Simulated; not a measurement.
# N2, a composed functional: a self-consistent calculation at fixed positions

Program: an electronic-structure code (development build), plane waves with its own PAW datasets. The system is an isolated atom, molecule or cluster in a periodic box.

## Input

Lengths are in Å, energies in eV and positions fractional. Keys for the starting density, mixing and convergence are left out.

```yaml
crystal:
  lattice:
    - [11.958098, 0.0, 0.0]
    - [0.0, 11.958098, 0.0]
    - [0.0, 0.0, 11.958098]
  atoms:
    - { symbol: "N", position: [0.5, 0.5, 0.437510069], spin: 2.0 }
    - { symbol: "N", position: [0.5, 0.5, 0.562489931], spin: 0.0 }
kpoints:
  mp_grid: { grid: [1, 1, 1], shift: [0.0, 0.0, 0.0] }
magnetization:
  spin_polarized: true
scf:
  occupations: { method: gaussian, width: 0.0797 }
hamiltonian:
  pseudopotentials: { kind: paw }
  xc: { exchange: r2scan, correlation: pbe }
basis:
  ecutwfc: 500
```

## Result

- Free energy: -764.4289 eV per cell, -382.2144 eV per atom (its zero depends on the PAW datasets)
- Energy extrapolated to zero smearing: -764.4289 eV per cell
- Valence electrons: 10
- k-points at the start of the run: 1
- Spin: collinear
- Total spin moment of the cell: about 0.0 μB

Electrons near each atom are the smooth valence density's integral over a sphere (radii in Å: N 1.02). The spheres may overlap, only waves up to 11 Å⁻¹ are summed, and the values aren't ionic charges. The spin moments are the program's own, from other spheres that don't overlap.

| Atom | Electrons | Spin moment, μB |
|---|---|---|
| N 1 | 4.45 | 0.67 |
| N 2 | 4.45 | -0.67 |

Long-wave Fourier components of the smooth valence density, as its integral over the cell times exp(-iG·r), in electrons:

| h k l | d, Å | Re | Im |
|---|---|---|---|
| 0 0 1 | 11.958 | -8.94 | 0.00 |
| 0 1 0 | 11.958 | -9.69 | 0.00 |
| 1 0 0 | 11.958 | -9.69 | 0.00 |
| 0 1 1 | 8.456 | 8.67 | 0.00 |
| 0 1 -1 | 8.456 | 8.67 | 0.00 |
| 1 0 1 | 8.456 | 8.67 | 0.00 |
| 1 0 -1 | 8.456 | 8.67 | 0.00 |
| 1 1 0 | 8.456 | 9.41 | 0.00 |
| 1 -1 0 | 8.456 | 9.41 | 0.00 |
| 1 1 1 | 6.904 | -8.41 | 0.00 |
| 1 1 -1 | 6.904 | -8.41 | 0.00 |
| 1 -1 1 | 6.904 | -8.41 | 0.00 |
| 1 -1 -1 | 6.904 | -8.41 | 0.00 |
| 0 0 2 | 5.979 | 6.20 | 0.00 |

This state isn't known to be the ground state.
